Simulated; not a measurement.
# NiSnF6, LDA +U with spin-orbit coupling: a self-consistent calculation at fixed positions

Program: an electronic-structure code (development build), plane waves with its own PAW datasets. The cell is strained, with displaced atoms. It was generated, and needn't be a real material.

## Input

Lengths are in Å, energies in eV and positions fractional. Keys for the starting density, mixing and convergence are left out.

```yaml
crystal:
  lattice:
    - [2.44574, 4.155447, 0.063563]
    - [-2.655788, 4.276719, -0.078764]
    - [-2.459036, 1.458179, 4.49833]
  atoms:
    - { symbol: Ni, position: [0.482423, 0.012651, 0.499744], spin: 2, spin_axis: [-0.46136, 0.27358, 0.84398] }
    - { symbol: Sn, position: [0.002969, 0.999729, 0.001121] }
    - { symbol: F, position: [0.412158, 0.569788, 0.250397] }
    - { symbol: F, position: [0.010486, 0.159913, 0.26133] }
    - { symbol: F, position: [0.808681, 0.756498, 0.267655] }
    - { symbol: F, position: [0.577132, 0.437091, 0.753339] }
    - { symbol: F, position: [0.993775, 0.816998, 0.743385] }
    - { symbol: F, position: [0.191712, 0.222705, 0.761004] }
kpoints:
  mp_grid: { grid: [4, 5, 4], shift: [0.0, 0.5, 0.0] }
magnetization:
  noncollinear: true
  spin_orbit: true
scf:
  occupations: { method: fermi_dirac }
hamiltonian:
  pseudopotentials: { kind: paw_fr }
  xc: lda
  hubbard:
    projectors: all-electron-ortho-atomic
    sites: [{ species: Ni, l: d, u_eff: 1.03 }]
basis:
  ecutwfc: 420
```

## Result

- Free energy: -16414.9672 eV per cell, -2051.8709 eV per atom (its zero depends on the PAW datasets)
- Energy extrapolated to zero smearing: -16414.9665 eV per cell
- Valence electrons: 74
- k-points at the start of the run: 80
- Spin: spinor wavefunctions
- Total spin moment of the cell: about (-0.9, 0.5, 1.7) μB

Electrons near each atom are the smooth valence density's integral over a sphere (radii in Å: Ni 1.38, Sn 1.40, F 0.96). The spheres may overlap, only waves up to 11 Å⁻¹ are summed, and the values aren't ionic charges. The spin moments are the program's own, under a smooth weight round each atom that overlaps its neighbours', so an atom can show some of a neighbour's spin and they needn't add up to the total.

| Atom | Electrons | Spin moment (x, y, z), μB |
|---|---|---|
| Ni 1 | 16.62 | -0.76, 0.45, 1.39 |
| Sn 2 | 13.40 | -0.01, 0.00, 0.01 |
| F 3 | 6.69 | -0.03, 0.02, 0.05 |
| F 4 | 6.71 | -0.03, 0.02, 0.06 |
| F 5 | 6.68 | -0.03, 0.02, 0.05 |
| F 6 | 6.66 | -0.03, 0.02, 0.05 |
| F 7 | 6.67 | -0.03, 0.02, 0.05 |
| F 8 | 6.76 | -0.03, 0.02, 0.05 |

Eigenvalues of the Hubbard occupation matrices (spin and orbital together):

- Ni 1 3d: 0.15 0.15 1.00 1.00 1.00 1.00 1.00 1.00 1.00 1.00

Long-wave Fourier components of the smooth valence density, as the integral over the cell of the density times exp(-iG·r), in electrons:

| h k l | d, Å | Re | Im |
|---|---|---|---|
| 0 0 1 | 4.567 | -5.84 | -0.07 |
| 0 1 1 | 4.176 | 0.98 | -0.01 |
| 1 0 0 | 4.128 | 1.07 | -2.34 |
| 1 1 0 | 4.028 | 1.49 | -0.85 |
| 0 1 0 | 3.821 | 19.9 | -0.38 |
| 1 1 1 | 3.586 | 19.3 | -0.37 |
| 1 0 -1 | 3.549 | 17.8 | 0.72 |
| 1 0 1 | 2.733 | 23.3 | 0.29 |
| 1 1 -1 | 2.659 | 23.4 | 0.25 |
| 0 1 2 | 2.653 | 23.8 | -1.45 |
| 1 -1 -1 | 2.546 | 4.93 | 2.35 |
| 1 2 1 | 2.511 | 6.60 | -1.98 |
| 2 1 0 | 2.410 | 7.33 | 0.81 |
| 0 1 -1 | 2.387 | -10.5 | 0.31 |

This state isn't known to be the ground state.
